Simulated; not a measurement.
# PC6Zn, r2SCAN: a self-consistent calculation at fixed positions

Program: an electronic-structure code (development build), plane waves with its own PAW datasets. The cell is a slab in vacuum. It was generated, and needn't be a real material.

## Input

Lengths are in Å, energies in eV and positions fractional. Keys for the starting density, mixing and convergence are left out.

```yaml
crystal:
  lattice:
    - [5.022692, 0.0, 0.0]
    - [-2.230963, 4.094258, 0.0]
    - [0.0, 0.0, 20.29021503]
  atoms:
    - { symbol: P, position: [0.993367, 0.022779, 0.41892114] }
    - { symbol: C, position: [0.557369, 0.487586, 0.55080095] }
    - { symbol: C, position: [0.67364, 0.956218, 0.47268725] }
    - { symbol: C, position: [0.456987, 0.958269, 0.58107886] }
    - { symbol: C, position: [0.112194, 0.864758, 0.49077739] }
    - { symbol: C, position: [0.037528, 0.38557, 0.56311857] }
    - { symbol: C, position: [0.188021, 0.446163, 0.44934683] }
    - { symbol: Zn, position: [0.309822, 0.652648, 0.52706239] }
kpoints:
  mp_grid: { grid: [4, 5, 1], shift: [0.0, 0.5, 0.0] }
magnetization:
  spin_polarized: false
scf:
  occupations: { method: cold, width: 0.0525 }
  lower_state_search: "off"
hamiltonian:
  pseudopotentials: { kind: paw }
  xc: r2scan
efield:
  axis: 3
  dipole_correction: true
basis:
  ecutwfc: 500
```

## Result

- Free energy: -5560.1280 eV per cell, -695.0160 eV per atom (its zero depends on the PAW datasets)
- Energy extrapolated to zero smearing: -5560.1266 eV per cell
- Valence electrons: 41
- k-points at the start of the run: 11
- Spin: not polarised

Electrons near each atom are the smooth valence density's integral over a sphere (radii in Å: P 1.39, C 1.06, Zn 1.40). The spheres may overlap, only waves up to 11 Å⁻¹ are summed, and the values aren't ionic charges.

| Atom | Electrons |
|---|---|
| P 1 | 5.18 |
| C 2 | 3.21 |
| C 3 | 3.44 |
| C 4 | 3.34 |
| C 5 | 3.52 |
| C 6 | 3.61 |
| C 7 | 3.63 |
| Zn 8 | 14.48 |

Long-wave Fourier components of the smooth valence density, as its integral over the cell times exp(-iG·r), in electrons:

| h k l | d, Å | Re | Im |
|---|---|---|---|
| 0 0 1 | 20.290 | -38.4 | 2.20 |
| 0 0 2 | 10.145 | 31.3 | -4.21 |
| 0 0 3 | 6.763 | -21.8 | 5.77 |
| 0 0 4 | 5.073 | 12.5 | -6.65 |
| 1 0 0 | 4.410 | -1.30 | -11.5 |
| 1 0 1 | 4.310 | 2.75 | 7.71 |
| 1 0 -1 | 4.310 | 0.08 | 14.5 |
| 1 -1 0 | 4.150 | -5.22 | 12.5 |
| 0 1 0 | 4.094 | -3.08 | 8.04 |
| 1 -1 1 | 4.066 | 4.72 | -15.2 |
| 1 -1 -1 | 4.066 | 5.48 | -8.66 |
| 0 0 5 | 4.058 | -5.04 | 6.74 |
| 1 0 2 | 4.045 | -4.23 | -4.15 |
| 1 0 -2 | 4.045 | 0.85 | -15.8 |

This state isn't known to be the ground state.
